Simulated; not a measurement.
# Pd7Sb4Zn3, PBE: a self-consistent calculation at fixed positions

Program: an electronic-structure code (development build), plane waves with its own PAW datasets. The cell is a known structure type with other elements put in, at an estimated volume. It was generated, and needn't be a real material.

## Input

Lengths are in Å, energies in eV and positions fractional. Keys for the starting density, mixing and convergence are left out.

```yaml
crystal:
  lattice:
    - [6.096686, 3.51992, 1.850176]
    - [-6.096686, 3.51992, 1.850176]
    - [0.0, -7.039851, 1.850176]
  atoms:
    - { symbol: Pd, position: [0.54, 0.54, 0.54] }
    - { symbol: Sb, position: [0.467, 0.648, 0.879] }
    - { symbol: Sb, position: [0.879, 0.467, 0.648] }
    - { symbol: Sb, position: [0.648, 0.879, 0.467] }
    - { symbol: Sb, position: [0.056, 0.056, 0.056] }
    - { symbol: Pd, position: [0.851, 0.592, 0.028] }
    - { symbol: Pd, position: [0.028, 0.851, 0.592] }
    - { symbol: Pd, position: [0.592, 0.028, 0.851] }
    - { symbol: Zn, position: [0.539, 0.371, 0.097] }
    - { symbol: Zn, position: [0.097, 0.539, 0.371] }
    - { symbol: Zn, position: [0.371, 0.097, 0.539] }
    - { symbol: Pd, position: [0.136, 0.383, 0.974] }
    - { symbol: Pd, position: [0.974, 0.136, 0.383] }
    - { symbol: Pd, position: [0.383, 0.974, 0.136] }
kpoints:
  mp_grid: { grid: [4, 4, 4], shift: [0.5, 0.5, 0.5] }
magnetization:
  spin_polarized: false
scf:
  occupations: { method: fermi_dirac }
  lower_state_search: "off"
hamiltonian:
  pseudopotentials: { kind: paw }
  xc: pbe
basis:
  ecutwfc: 420
```

## Result

- Free energy: -84709.2750 eV per cell, -6050.6625 eV per atom (its zero depends on the PAW datasets)
- Energy extrapolated to zero smearing: -84709.1890 eV per cell
- Valence electrons: 222
- k-points at the start of the run: 12
- Spin: not polarised

Electrons near each atom are the smooth valence density's integral over a sphere (radii in Å: Pd 1.40, Sb 1.40, Zn 1.40). The spheres may overlap, only waves up to 11 Å⁻¹ are summed, and the values aren't ionic charges.

| Atom | Electrons |
|---|---|
| Pd 1 | 17.52 |
| Sb 2 | 13.23 |
| Sb 3 | 13.23 |
| Sb 4 | 13.23 |
| Sb 5 | 13.31 |
| Pd 6 | 17.33 |
| Pd 7 | 17.33 |
| Pd 8 | 17.33 |
| Zn 9 | 11.26 |
| Zn 10 | 11.26 |
| Zn 11 | 11.26 |
| Pd 12 | 17.37 |
| Pd 13 | 17.37 |
| Pd 14 | 17.37 |

Long-wave Fourier components of the smooth valence density, as its integral over the cell times exp(-iG·r), in electrons:

| h k l | d, Å | Re | Im |
|---|---|---|---|
| 0 1 -1 | 6.097 | 5.11 | -1.74 |
| 1 0 -1 | 6.097 | 5.11 | 1.74 |
| 1 -1 0 | 6.097 | 5.11 | -1.74 |
| 0 1 0 | 4.913 | 2.63 | 2.84 |
| 1 0 0 | 4.913 | 2.63 | 2.84 |
| 0 0 1 | 4.913 | 2.63 | 2.84 |
| 1 1 -1 | 3.825 | -10.6 | -4.01 |
| 1 -1 1 | 3.825 | -10.6 | -4.01 |
| 1 -1 -1 | 3.825 | -10.6 | 4.01 |
| 1 1 -2 | 3.520 | 5.39 | 1.69 |
| 1 -2 1 | 3.520 | 5.39 | 1.69 |
| 2 -1 -1 | 3.520 | 5.39 | -1.69 |
| 0 2 -1 | 3.240 | 8.84 | 0.84 |
| 1 -2 0 | 3.240 | -14.8 | 0.97 |

This state isn't known to be the ground state.
